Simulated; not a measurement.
# Cl4Be2, PBE: a self-consistent calculation at fixed positions

Program: an electronic-structure code (development build), plane waves with its own PAW datasets. The cell is strained, with displaced atoms. It was generated, and needn't be a real material.

## Input

Lengths are in Å, energies in eV and positions fractional. Keys for the starting density, mixing and convergence are left out.

```yaml
crystal:
  lattice:
    - [0.111808, 0.071752, 5.611157]
    - [5.146489, 0.160724, 0.113049]
    - [2.666462, 4.990312, -2.681742]
  atoms:
    - { symbol: Cl, position: [0.127437, 0.086202, 0.227193] }
    - { symbol: Cl, position: [0.892541, 0.899792, 0.791266] }
    - { symbol: Cl, position: [0.385041, 0.305572, 0.778398] }
    - { symbol: Cl, position: [0.599124, 0.681365, 0.214666] }
    - { symbol: Be, position: [0.249623, 0.992678, 0.004848] }
    - { symbol: Be, position: [0.751697, 0.985996, 0.991276] }
kpoints:
  mp_grid: { grid: [4, 4, 4], shift: [0.0, 0.5, 0.5] }
magnetization:
  spin_polarized: false
scf:
  occupations: { method: fermi_dirac, width: 0.0573 }
  lower_state_search: "off"
hamiltonian:
  pseudopotentials: { kind: paw }
  xc: pbe
basis:
  ecutwfc: 420
```

## Result

- Free energy: -4511.7147 eV per cell, -751.9524 eV per atom (its zero depends on the PAW datasets)
- Energy extrapolated to zero smearing: -4511.7147 eV per cell
- Valence electrons: 32
- k-points at the start of the run: 32
- Spin: not polarised

Electrons near each atom are the smooth valence density's integral over a sphere (radii in Å: Cl 1.28, Be 1.31). The spheres may overlap, only waves up to 11 Å⁻¹ are summed, and the values aren't ionic charges.

| Atom | Electrons |
|---|---|
| Cl 1 | 6.27 |
| Cl 2 | 6.32 |
| Cl 3 | 6.31 |
| Cl 4 | 6.32 |
| Be 5 | 2.58 |
| Be 6 | 2.42 |

Long-wave Fourier components of the smooth valence density, as its integral over the cell times exp(-iG·r), in electrons:

| h k l | d, Å | Re | Im |
|---|---|---|---|
| 0 0 1 | 4.938 | 6.62 | -0.08 |
| 1 0 0 | 4.927 | -0.49 | -0.97 |
| 1 0 -1 | 4.825 | 0.56 | -0.27 |
| 0 1 1 | 4.674 | 6.90 | 0.74 |
| 0 1 0 | 4.448 | 6.63 | 0.33 |
| 1 1 0 | 3.866 | -0.35 | -0.31 |
| 1 -1 -1 | 3.713 | 0.52 | -0.14 |
| 1 1 1 | 3.141 | -14.2 | -0.35 |
| 1 -1 -2 | 3.007 | -12.8 | 0.15 |
| 1 1 -1 | 2.956 | 12.9 | 0.67 |
| 1 -1 0 | 2.929 | 12.5 | -0.67 |
| 1 0 1 | 2.869 | -0.42 | 0.59 |
| 0 1 2 | 2.851 | -1.02 | 0.96 |
| 1 0 -2 | 2.809 | 0.52 | -0.15 |

This state isn't known to be the ground state.
